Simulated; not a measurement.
# Si2Mo10B4, RPBE: a self-consistent calculation at fixed positions

Program: an electronic-structure code (development build), plane waves with its own PAW datasets. The cell is strained, with displaced atoms. It was generated, and needn't be a real material.

## Input

Lengths are in Å, energies in eV and positions fractional. Keys for the starting density, mixing and convergence are left out.

```yaml
crystal:
  lattice:
    - [0.096395, 5.829751, -0.052938]
    - [5.990862, 0.096395, -0.018004]
    - [3.060145, 3.011635, -5.773082]
  atoms:
    - { symbol: Si, position: [0.237613, 0.309481, 0.47327] }
    - { symbol: Si, position: [0.793258, 0.70976, 0.530197] }
    - { symbol: Mo, position: [0.840461, 0.290402, 0.714121] }
    - { symbol: Mo, position: [0.302993, 0.485247, 0.727681] }
    - { symbol: Mo, position: [0.5063, 0.977946, 0.713321] }
    - { symbol: Mo, position: [0.969495, 0.7767, 0.707623] }
    - { symbol: Mo, position: [0.712601, 0.524295, 0.291177] }
    - { symbol: Mo, position: [0.176861, 0.698637, 0.296044] }
    - { symbol: Mo, position: [0.979627, 0.213144, 0.286303] }
    - { symbol: Mo, position: [0.485561, 0.056006, 0.306774] }
    - { symbol: Mo, position: [0.954698, 0.005693, 0.017869] }
    - { symbol: Mo, position: [0.468778, 0.498636, 0.017906] }
    - { symbol: B, position: [0.85502, 0.337621, 0.065587] }
    - { symbol: B, position: [0.376319, 0.124122, 0.985916] }
    - { symbol: B, position: [0.071209, 0.634785, 0.01116] }
    - { symbol: B, position: [0.605651, 0.860761, 0.035075] }
kpoints:
  mp_grid: { grid: [4, 4, 3], shift: [0.5, 0.5, 0.0] }
magnetization:
  spin_polarized: false
scf:
  occupations: { method: fermi_dirac }
  lower_state_search: "off"
hamiltonian:
  pseudopotentials: { kind: paw }
  xc: rpbe
basis:
  ecutwfc: 420
```

## Result

- Free energy: -51534.2724 eV per cell, -3220.8920 eV per atom (its zero depends on the PAW datasets)
- Energy extrapolated to zero smearing: -51534.1202 eV per cell
- Valence electrons: 160
- k-points at the start of the run: 24
- Spin: not polarised

Electrons near each atom are the smooth valence density's integral over a sphere (radii in Å: Si 1.40, Mo 1.40, B 1.15). The spheres may overlap, only waves up to 11 Å⁻¹ are summed, and the values aren't ionic charges.

| Atom | Electrons |
|---|---|
| Si 1 | 4.60 |
| Si 2 | 4.84 |
| Mo 3 | 13.24 |
| Mo 4 | 12.84 |
| Mo 5 | 12.76 |
| Mo 6 | 13.08 |
| Mo 7 | 13.26 |
| Mo 8 | 13.31 |
| Mo 9 | 13.34 |
| Mo 10 | 12.92 |
| Mo 11 | 13.21 |
| Mo 12 | 13.05 |
| B 13 | 3.56 |
| B 14 | 2.93 |
| B 15 | 3.22 |
| B 16 | 3.07 |

Long-wave Fourier components of the smooth valence density, as its integral over the cell times exp(-iG·r), in electrons:

| h k l | d, Å | Re | Im |
|---|---|---|---|
| 0 0 1 | 5.737 | 3.90 | -3.28 |
| 0 1 1 | 5.321 | -3.29 | 0.13 |
| 0 1 0 | 5.297 | -3.91 | -2.25 |
| 1 0 1 | 5.232 | -1.34 | -0.64 |
| 1 0 0 | 5.159 | 5.36 | 4.27 |
| 1 1 1 | 4.246 | -0.34 | -1.97 |
| 1 -1 0 | 4.110 | -6.90 | 4.03 |
| 1 1 2 | 3.440 | 15.4 | 0.20 |
| 1 1 0 | 3.386 | 11.5 | 5.61 |
| 1 -1 1 | 3.355 | 10.8 | 6.44 |
| 1 -1 -1 | 3.328 | 24.3 | 5.09 |
| 0 1 2 | 3.231 | 4.87 | 1.36 |
| 1 0 2 | 3.223 | 1.13 | -4.12 |
| 0 1 -1 | 3.215 | 3.09 | -1.44 |

This state isn't known to be the ground state.
